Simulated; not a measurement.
# Cr2O6Bi2, r2SCAN: a self-consistent calculation at fixed positions

Program: an electronic-structure code (development build), plane waves with its own PAW datasets. The cell is a known structure type with other elements put in, at an estimated volume. It was generated, and needn't be a real material.

## Input

Lengths are in Å, energies in eV and positions fractional. Keys for the starting density, mixing and convergence are left out.

```yaml
crystal:
  lattice:
    - [0.0, 4.0429056, 4.0429056]
    - [4.0429056, 0.0, 4.0429056]
    - [4.0429056, 4.0429056, 0.0]
  atoms:
    - { symbol: Cr, position: [0.0, 0.0, 0.0], spin: 3.0 }
    - { symbol: Cr, position: [0.5, 0.5, 0.5], spin: -3.0 }
    - { symbol: O, position: [0.75, 0.25, 0.25] }
    - { symbol: O, position: [0.25, 0.75, 0.75] }
    - { symbol: O, position: [0.25, 0.75, 0.25] }
    - { symbol: O, position: [0.75, 0.25, 0.75] }
    - { symbol: O, position: [0.25, 0.25, 0.75] }
    - { symbol: O, position: [0.75, 0.75, 0.25] }
    - { symbol: Bi, position: [0.25, 0.25, 0.25] }
    - { symbol: Bi, position: [0.75, 0.75, 0.75] }
kpoints:
  mp_grid: { grid: [4, 4, 4], shift: [0.0, 0.0, 0.0] }
magnetization:
  spin_polarized: true
scf:
  occupations: { method: fermi_dirac, width: 0.0738 }
hamiltonian:
  pseudopotentials: { kind: paw }
  xc: r2scan
basis:
  ecutwfc: 500
```

## Result

- Free energy: -34999.0768 eV per cell, -3499.9077 eV per atom (its zero depends on the PAW datasets)
- Energy extrapolated to zero smearing: -34999.0694 eV per cell
- Valence electrons: 94
- k-points at the start of the run: 8
- Spin: collinear
- Total spin moment of the cell: about 0.0 μB

Electrons near each atom are the smooth valence density's integral over a sphere (radii in Å: Cr 1.40, O 0.95, Bi 1.40). The spheres may overlap, only waves up to 11 Å⁻¹ are summed, and the values aren't ionic charges. The spin moments are the program's own, from other spheres that don't overlap.

| Atom | Electrons | Spin moment, μB |
|---|---|---|
| Cr 1 | 13.76 | 2.42 |
| Cr 2 | 13.76 | -2.42 |
| O 3 | 5.64 | 0.00 |
| O 4 | 5.64 | 0.00 |
| O 5 | 5.64 | 0.00 |
| O 6 | 5.64 | 0.00 |
| O 7 | 5.64 | 0.00 |
| O 8 | 5.64 | 0.00 |
| Bi 9 | 12.27 | 0.00 |
| Bi 10 | 12.27 | 0.00 |

Long-wave Fourier components of the smooth valence density, as the integral over the cell of the density times exp(-iG·r), in electrons:

| h k l | d, Å | Re | Im |
|---|---|---|---|
| 0 1 1 | 4.043 | 12.1 | 0.00 |
| 1 0 1 | 4.043 | 12.1 | 0.00 |
| 1 1 0 | 4.043 | 12.1 | 0.00 |
| 0 1 -1 | 2.859 | 23.9 | 0.00 |
| 1 0 -1 | 2.859 | 23.9 | 0.00 |
| 1 1 2 | 2.859 | 23.9 | 0.00 |
| 1 -1 0 | 2.859 | 23.9 | 0.00 |
| 1 2 1 | 2.859 | 23.9 | 0.00 |
| 2 1 1 | 2.859 | 23.9 | 0.00 |
| 0 0 2 | 2.334 | -18.0 | 0.00 |
| 0 2 0 | 2.334 | -18.0 | 0.00 |
| 2 0 0 | 2.334 | -18.0 | 0.00 |
| 2 2 2 | 2.334 | -18.0 | 0.00 |
| 0 2 2 | 2.022 | 40.8 | 0.00 |

This state isn't known to be the ground state.
